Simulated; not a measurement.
# Rb2PdCl4, a composed functional: a self-consistent calculation at fixed positions

Program: an electronic-structure code (development build), plane waves with its own PAW datasets. The cell is a known structure type with other elements put in, at an estimated volume. It was generated, and needn't be a real material.

## Input

Lengths are in Å, energies in eV and positions fractional. Keys for the starting density, mixing and convergence are left out.

```yaml
crystal:
  lattice:
    - [7.17165742, 0.0, 0.0]
    - [0.0, 7.17165742, 0.0]
    - [0.0, 0.0, 4.17667509]
  atoms:
    - { symbol: Rb, position: [0.0, 0.5, 0.5] }
    - { symbol: Rb, position: [0.5, 0.0, 0.5] }
    - { symbol: Pd, position: [0.0, 0.0, 0.0] }
    - { symbol: Cl, position: [0.23, 0.23, 0.0] }
    - { symbol: Cl, position: [0.77, 0.23, 0.0] }
    - { symbol: Cl, position: [0.77, 0.77, 0.0] }
    - { symbol: Cl, position: [0.23, 0.77, 0.0] }
kpoints:
  mp_grid: { grid: [3, 3, 4], shift: [0.0, 0.0, 0.0] }
magnetization:
  spin_polarized: false
scf:
  occupations: { method: fermi_dirac, width: 0.0125 }
  lower_state_search: "off"
hamiltonian:
  pseudopotentials: { kind: paw }
  xc: { exchange: r2scan, correlation: pbe }
basis:
  ecutwfc: 500
```

## Result

- Free energy: -17886.5884 eV per cell, -2555.2269 eV per atom (its zero depends on the PAW datasets)
- Energy extrapolated to zero smearing: -17886.5884 eV per cell
- Valence electrons: 64
- k-points at the start of the run: 9
- Spin: not polarised

Electrons near each atom are the smooth valence density's integral over a sphere (radii in Å: Rb 1.40, Pd 1.40, Cl 1.28). The spheres may overlap, only waves up to 11 Å⁻¹ are summed, and the values aren't ionic charges.

| Atom | Electrons |
|---|---|
| Rb 1 | 7.48 |
| Rb 2 | 7.48 |
| Pd 3 | 17.32 |
| Cl 4 | 6.28 |
| Cl 5 | 6.28 |
| Cl 6 | 6.28 |
| Cl 7 | 6.28 |

Long-wave Fourier components of the smooth valence density, as its integral over the cell times exp(-iG·r), in electrons:

| h k l | d, Å | Re | Im |
|---|---|---|---|
| 0 1 0 | 7.172 | 19.6 | 0.00 |
| 1 0 0 | 7.172 | 19.6 | 0.00 |
| 1 1 0 | 5.071 | 2.37 | 0.00 |
| 1 -1 0 | 5.071 | 2.37 | 0.00 |
| 0 0 1 | 4.177 | 22.4 | 0.00 |
| 0 1 1 | 3.609 | 15.2 | 0.00 |
| 0 1 -1 | 3.609 | 15.2 | 0.00 |
| 1 0 1 | 3.609 | 15.2 | 0.00 |
| 1 0 -1 | 3.609 | 15.2 | 0.00 |
| 0 2 0 | 3.586 | 6.25 | 0.00 |
| 2 0 0 | 3.586 | 6.25 | 0.00 |
| 1 1 1 | 3.224 | 21.5 | 0.00 |
| 1 1 -1 | 3.224 | 21.5 | 0.00 |
| 1 -1 1 | 3.224 | 21.5 | 0.00 |

This state isn't known to be the ground state.
